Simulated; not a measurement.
# P2Sr2Ag2, PBE with spin-orbit coupling: a self-consistent calculation at fixed positions

Program: an electronic-structure code (development build), plane waves with its own PAW datasets. The cell is strained, with displaced atoms. It was generated, and needn't be a real material.

## Input

Lengths are in Å, energies in eV and positions fractional. Keys for the starting density, mixing and convergence are left out.

```yaml
crystal:
  lattice:
    - [4.391284, 0.041505, 0.022537]
    - [-2.159698, 3.803745, -0.015038]
    - [0.042069, -0.008125, 8.143133]
  atoms:
    - { symbol: P, position: [0.320172, 0.654961, 0.241427] }
    - { symbol: P, position: [0.652516, 0.317296, 0.743212] }
    - { symbol: Sr, position: [0.001935, 0.994781, 0.999885] }
    - { symbol: Sr, position: [0.990824, 0.986664, 0.510603] }
    - { symbol: Ag, position: [0.328723, 0.662543, 0.744448] }
    - { symbol: Ag, position: [0.663985, 0.341543, 0.251603] }
kpoints:
  mp_grid: { grid: [5, 5, 3], shift: [0.5, 0.0, 0.0] }
magnetization:
  noncollinear: true
  spin_orbit: true
scf:
  occupations: { method: methfessel_paxton, width: 0.0237 }
hamiltonian:
  pseudopotentials: { kind: paw_fr }
  xc: pbe
basis:
  ecutwfc: 420
```

## Result

- Free energy: -23791.4151 eV per cell, -3965.2358 eV per atom (its zero depends on the PAW datasets)
- Energy extrapolated to zero smearing: -23791.4151 eV per cell
- Valence electrons: 68
- k-points at the start of the run: 38
- Spin: spinor wavefunctions, with every site's spin moment under 0.01 μB

Electrons near each atom are the smooth valence density's integral over a sphere (radii in Å: P 1.39, Sr 1.40, Ag 1.40). The spheres may overlap, only waves up to 11 Å⁻¹ are summed, and the values aren't ionic charges.

| Atom | Electrons |
|---|---|
| P 1 | 4.53 |
| P 2 | 4.56 |
| Sr 3 | 8.05 |
| Sr 4 | 8.06 |
| Ag 5 | 18.22 |
| Ag 6 | 18.20 |

Long-wave Fourier components of the smooth valence density, as the integral over the cell of the density times exp(-iG·r), in electrons:

| h k l | d, Å | Re | Im |
|---|---|---|---|
| 0 0 1 | 8.143 | -0.73 | 0.56 |
| 0 0 2 | 4.071 | -23.5 | -2.16 |
| 1 0 0 | 3.839 | -5.44 | -0.30 |
| 0 1 0 | 3.824 | -6.50 | 0.65 |
| 1 -1 0 | 3.777 | -4.79 | -0.91 |
| 1 0 1 | 3.483 | 20.2 | 0.27 |
| 0 1 -1 | 3.464 | 19.6 | -1.40 |
| 1 0 -1 | 3.462 | -19.6 | -0.84 |
| 0 1 1 | 3.458 | -18.9 | 0.67 |
| 1 -1 1 | 3.439 | -19.9 | -0.70 |
| 1 -1 -1 | 3.413 | 20.4 | 0.33 |
| 1 0 2 | 2.804 | 20.8 | 0.42 |
| 0 1 -2 | 2.790 | 21.5 | 0.58 |
| 0 1 2 | 2.784 | 23.4 | 0.38 |

This state isn't known to be the ground state.
